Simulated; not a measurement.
# Mn3Pd3As3, ωPBEh: a self-consistent calculation at fixed positions

Program: an electronic-structure code (development build), plane waves with its own PAW datasets. The cell is a known structure type with other elements put in, at an estimated volume. It was generated, and needn't be a real material.

## Input

Lengths are in Å, energies in eV and positions fractional. Keys for the starting density, mixing and convergence are left out.

```yaml
crystal:
  lattice:
    - [6.507377, 0.0, 0.0]
    - [-3.253688, 5.635555, 0.0]
    - [0.0, 0.0, 3.609494]
  atoms:
    - { symbol: Mn, position: [0.594, 0.0, 0.5] }
    - { symbol: Mn, position: [0.406, 0.406, 0.5] }
    - { symbol: Mn, position: [0.0, 0.594, 0.5] }
    - { symbol: Pd, position: [0.257, 0.0, 0.0] }
    - { symbol: Pd, position: [0.743, 0.743, 0.0] }
    - { symbol: Pd, position: [0.0, 0.257, 0.0] }
    - { symbol: As, position: [0.0, 0.0, 0.5] }
    - { symbol: As, position: [0.3333, 0.6667, 0.0] }
    - { symbol: As, position: [0.6667, 0.3333, 0.0] }
kpoints:
  mp_grid: { grid: [2, 2, 4], shift: [0, 0, 0] }
magnetization:
  spin_polarized: false
scf:
  occupations: { method: gaussian, width: 0.1307 }
hamiltonian:
  pseudopotentials: { kind: paw }
  xc: wpbeh
basis:
  ecutwfc: 420
```

## Result

The hybrid ran on the mesh above. Its free energy and density were then corrected to a 3×3×5 mesh, by adding the change that a PBE run showed between the two meshes.

- Free energy: -47179.6140 eV per cell, -5242.1793 eV per atom (its zero depends on the PAW datasets)
- Valence electrons: 144
- k-points at the start of the run: 9
- Spin: not polarised

Electrons near each atom are the smooth valence density's integral over a sphere (radii in Å: Mn 1.40, Pd 1.40, As 1.40). The spheres may overlap, only waves up to 11 Å⁻¹ are summed, and the values aren't ionic charges.

| Atom | Electrons |
|---|---|
| Mn 1 | 14.34 |
| Mn 2 | 14.33 |
| Mn 3 | 14.34 |
| Pd 4 | 17.68 |
| Pd 5 | 17.68 |
| Pd 6 | 17.68 |
| As 7 | 14.62 |
| As 8 | 14.39 |
| As 9 | 14.39 |

Long-wave Fourier components of the smooth valence density, as its integral over the cell times exp(-iG·r), in electrons:

| h k l | d, Å | Re | Im |
|---|---|---|---|
| 0 1 0 | 5.636 | 5.57 | 0.00 |
| 1 0 0 | 5.636 | 5.57 | 0.00 |
| 1 -1 0 | 5.636 | 5.55 | 0.00 |
| 0 0 1 | 3.610 | 16.3 | 0.00 |
| 1 1 0 | 3.254 | 4.10 | -3.63 |
| 1 -2 0 | 3.254 | 4.10 | -3.63 |
| 2 -1 0 | 3.254 | 4.10 | 3.63 |
| 0 1 1 | 3.039 | -2.55 | 0.00 |
| 0 1 -1 | 3.039 | -2.55 | 0.00 |
| 1 0 1 | 3.039 | -2.55 | 0.00 |
| 1 0 -1 | 3.039 | -2.55 | 0.00 |
| 1 -1 1 | 3.039 | -2.56 | 0.00 |
| 1 -1 -1 | 3.039 | -2.56 | 0.00 |
| 0 2 0 | 2.818 | 6.58 | 0.00 |

This state isn't known to be the ground state.
